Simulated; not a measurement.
# Si2S2Hf2, a composed functional: a self-consistent calculation at fixed positions

Program: an electronic-structure code (development build), plane waves with its own PAW datasets. The cell matches entry 1538432 of the Crystallography Open Database, at 0.980 times its volume per atom.

## Input

Lengths are in Å, energies in eV and positions fractional. Keys for the starting density, mixing and convergence are left out.

```yaml
crystal:
  lattice:
    - [3.495788, 0.0, 0.0]
    - [0.0, 3.495788, 0.0]
    - [0.0, 0.0, 7.944972]
  atoms:
    - { symbol: Si, position: [0.0, 0.0, 0.0] }
    - { symbol: Si, position: [0.5, 0.5, 0.0] }
    - { symbol: S, position: [0.0, 0.5, 0.615] }
    - { symbol: S, position: [0.5, 0.0, 0.385] }
    - { symbol: Hf, position: [0.0, 0.5, 0.269] }
    - { symbol: Hf, position: [0.5, 0.0, 0.731] }
kpoints:
  mp_grid: { grid: [3, 3, 1], shift: [0, 0, 0] }
magnetization:
  spin_polarized: false
scf:
  occupations: { method: fermi_dirac }
hamiltonian:
  pseudopotentials: { kind: paw }
  xc:
    exchange: pbe
    correlation: pbe
    exx: { coeff: 0.279, omega: 0.278 }
basis:
  ecutwfc: 420
```

## Result

The hybrid ran on the mesh above. Its free energy and density were then corrected to a 5×5×3 mesh, by adding the change that a PBE run showed between the two meshes.

- Free energy: -34528.6243 eV per cell, -5754.7707 eV per atom (its zero depends on the PAW datasets)
- Valence electrons: 72
- k-points at the start of the run: 3
- Spin: not polarised

Electrons near each atom are the smooth valence density's integral over a sphere (radii in Å: Si 1.40, S 1.32, Hf 1.40). The spheres may overlap, only waves up to 11 Å⁻¹ are summed, and the values aren't ionic charges.

| Atom | Electrons |
|---|---|
| Si 1 | 3.77 |
| Si 2 | 3.77 |
| S 3 | 5.57 |
| S 4 | 5.57 |
| Hf 5 | 24.04 |
| Hf 6 | 24.04 |

Long-wave Fourier components of the smooth valence density, as its integral over the cell times exp(-iG·r), in electrons:

| h k l | d, Å | Re | Im |
|---|---|---|---|
| 0 0 1 | 7.945 | -7.02 | 0.00 |
| 0 0 2 | 3.973 | -34.4 | 0.00 |
| 0 1 1 | 3.200 | 0.00 | 32.0 |
| 0 1 -1 | 3.200 | 0.00 | -32.0 |
| 1 0 1 | 3.200 | 0.00 | -32.0 |
| 1 0 -1 | 3.200 | 0.00 | 32.0 |
| 0 0 3 | 2.648 | 14.6 | 0.00 |
| 0 1 2 | 2.624 | 0.00 | -3.33 |
| 0 1 -2 | 2.624 | 0.00 | 3.33 |
| 1 0 2 | 2.624 | 0.00 | 3.33 |
| 1 0 -2 | 2.624 | 0.00 | -3.33 |
| 1 1 0 | 2.472 | -32.4 | 0.00 |
| 1 -1 0 | 2.472 | -32.4 | 0.00 |
| 1 1 1 | 2.360 | 6.55 | 0.00 |

This state isn't known to be the ground state.
